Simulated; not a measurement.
# B2O6Li2Cd2, a composed functional: a self-consistent calculation at fixed positions

Program: an electronic-structure code (development build), plane waves with its own PAW datasets. The cell is strained, with displaced atoms. It was generated, and needn't be a real material.

## Input

Lengths are in Å, energies in eV and positions fractional. Keys for the starting density, mixing and convergence are left out.

```yaml
crystal:
  lattice:
    - [1.943673, 3.980598, 2.59457]
    - [5.98178, 0.00461, -0.00741]
    - [-0.025831, 0.128664, -5.195024]
  atoms:
    - { symbol: B, position: [0.181102, 0.691655, 0.936102] }
    - { symbol: B, position: [0.828292, 0.280174, 0.074664] }
    - { symbol: O, position: [0.364293, 0.835657, 0.842429] }
    - { symbol: O, position: [0.646637, 0.160032, 0.133338] }
    - { symbol: O, position: [0.246598, 0.684924, 0.196624] }
    - { symbol: O, position: [0.731242, 0.289568, 0.777192] }
    - { symbol: Li, position: [0.410708, 0.345895, 0.346506] }
    - { symbol: Li, position: [0.584418, 0.648453, 0.666209] }
    - { symbol: Cd, position: [0.108836, 0.277227, 0.716438] }
    - { symbol: Cd, position: [0.827926, 0.755348, 0.240405] }
    - { symbol: O, position: [0.106375, 0.299408, 0.334638] }
    - { symbol: O, position: [0.973462, 0.682935, 0.718557] }
kpoints:
  mp_grid: { grid: [5, 4, 4], shift: [0.5, 0.5, 0.5] }
magnetization:
  spin_polarized: false
scf:
  occupations: { method: fermi_dirac }
  lower_state_search: "off"
hamiltonian:
  pseudopotentials: { kind: paw }
  xc: { exchange: { rpw86: 0.42, rpbe: 0.58 }, correlation: pbe }
basis:
  ecutwfc: 420
```

## Result

- Free energy: -20713.3968 eV per cell, -1726.1164 eV per atom (its zero depends on the PAW datasets)
- Energy extrapolated to zero smearing: -20713.3968 eV per cell
- Valence electrons: 88
- k-points at the start of the run: 40
- Spin: not polarised

Electrons near each atom are the smooth valence density's integral over a sphere (radii in Å: B 1.15, O 0.95, Li 1.40, Cd 1.40). The spheres may overlap, only waves up to 11 Å⁻¹ are summed, and the values aren't ionic charges.

| Atom | Electrons |
|---|---|
| B 1 | 6.62 |
| B 2 | 4.64 |
| O 3 | 5.70 |
| O 4 | 5.77 |
| O 5 | 6.06 |
| O 6 | 5.91 |
| Li 7 | 4.61 |
| Li 8 | 3.79 |
| Cd 9 | 19.02 |
| Cd 10 | 18.88 |
| O 11 | 5.89 |
| O 12 | 6.16 |

Long-wave Fourier components of the smooth valence density, as its integral over the cell times exp(-iG·r), in electrons:

| h k l | d, Å | Re | Im |
|---|---|---|---|
| 0 1 0 | 5.396 | -8.01 | -0.30 |
| 0 0 1 | 4.421 | 3.99 | 1.04 |
| 1 0 -1 | 4.322 | -22.1 | -0.46 |
| 1 1 0 | 4.227 | -16.7 | 0.57 |
| 1 0 0 | 4.042 | 19.5 | 1.58 |
| 0 1 1 | 3.871 | 24.3 | 2.97 |
| 1 1 -1 | 3.861 | -13.2 | 0.92 |
| 0 1 -1 | 3.096 | -13.2 | 8.23 |
| 1 -1 -1 | 3.033 | -4.68 | 5.29 |
| 1 2 0 | 2.894 | -12.6 | -0.78 |
| 1 -1 0 | 2.720 | 2.79 | 5.94 |
| 0 2 0 | 2.698 | -43.7 | 2.74 |
| 1 1 1 | 2.607 | 27.3 | 6.19 |
| 1 0 -2 | 2.598 | -21.6 | 0.65 |

This state isn't known to be the ground state.
